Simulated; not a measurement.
# B2Tb2P4K4, a composed functional: a self-consistent calculation at fixed positions

Program: an electronic-structure code (development build), plane waves with its own PAW datasets. The cell is a known structure type with other elements put in, then strained and with its atoms displaced. It was generated, and needn't be a real material.

## Input

Lengths are in Å, energies in eV and positions fractional. Keys for the starting density, mixing and convergence are left out.

```yaml
crystal:
  lattice:
    - [-0.021016, 5.136012, -0.008456]
    - [6.384198, -2.594389, 0.042017]
    - [-0.137623, 2.585804, -10.596366]
  atoms:
    - { symbol: B, position: [0.497047, 0.994034, 0.992697] }
    - { symbol: Tb, position: [0.304848, 0.495086, 0.865455] }
    - { symbol: Tb, position: [0.678223, 0.528532, 0.139469] }
    - { symbol: P, position: [0.483601, 0.309581, 0.383277] }
    - { symbol: P, position: [0.517601, 0.691829, 0.620508] }
    - { symbol: K, position: [0.027602, 0.846475, 0.818864] }
    - { symbol: K, position: [0.9894, 0.143416, 0.178148] }
    - { symbol: B, position: [0.49087, 0.502547, 0.509228] }
    - { symbol: P, position: [0.338834, 0.770993, 0.091655] }
    - { symbol: P, position: [0.684388, 0.27041, 0.909969] }
    - { symbol: K, position: [0.159695, 0.751879, 0.401553] }
    - { symbol: K, position: [0.782596, 0.234939, 0.601003] }
kpoints:
  mp_grid: { grid: [4, 3, 2], shift: [0.0, 0.5, 0.5] }
magnetization:
  spin_polarized: false
scf:
  occupations: { method: fermi_dirac }
  lower_state_search: standard
hamiltonian:
  pseudopotentials: { kind: paw }
  xc: { exchange: r2scan, correlation: pbe }
basis:
  ecutwfc: 500
```

## Result

- Free energy: -29425.4492 eV per cell, -2452.1208 eV per atom (its zero depends on the PAW datasets)
- Energy extrapolated to zero smearing: -29425.2106 eV per cell
- Valence electrons: 100
- k-points at the start of the run: 12
- Spin: not polarised

Electrons near each atom are the smooth valence density's integral over a sphere (radii in Å: B 1.15, Tb 1.40, P 1.39, K 1.40). The spheres may overlap, only waves up to 11 Å⁻¹ are summed, and the values aren't ionic charges.

| Atom | Electrons |
|---|---|
| B 1 | 2.84 |
| Tb 2 | 16.80 |
| Tb 3 | 16.78 |
| P 4 | 4.70 |
| P 5 | 4.89 |
| K 6 | 7.85 |
| K 7 | 7.84 |
| B 8 | 3.17 |
| P 9 | 4.78 |
| P 10 | 4.60 |
| K 11 | 7.83 |
| K 12 | 7.84 |

Long-wave Fourier components of the smooth valence density, as its integral over the cell times exp(-iG·r), in electrons:

| h k l | d, Å | Re | Im |
|---|---|---|---|
| 0 0 1 | 10.591 | 18.1 | 0.14 |
| 0 1 0 | 6.373 | -26.0 | 2.94 |
| 0 1 -1 | 5.504 | -10.3 | 1.91 |
| 0 1 1 | 5.418 | -10.9 | 1.14 |
| 0 0 2 | 5.296 | -0.74 | -0.08 |
| 1 -1 1 | 4.670 | -4.91 | -1.53 |
| 1 -1 0 | 4.651 | 5.68 | -0.54 |
| 1 0 0 | 4.639 | -7.68 | -0.30 |
| 1 0 1 | 4.631 | 7.59 | -1.56 |
| 0 1 -2 | 4.109 | 4.95 | 0.87 |
| 0 1 2 | 4.037 | -6.31 | -2.08 |
| 1 -1 2 | 3.975 | -14.1 | -3.00 |
| 1 0 -1 | 3.948 | -14.2 | -1.21 |
| 1 -1 -1 | 3.939 | 23.8 | 5.91 |

This state isn't known to be the ground state.
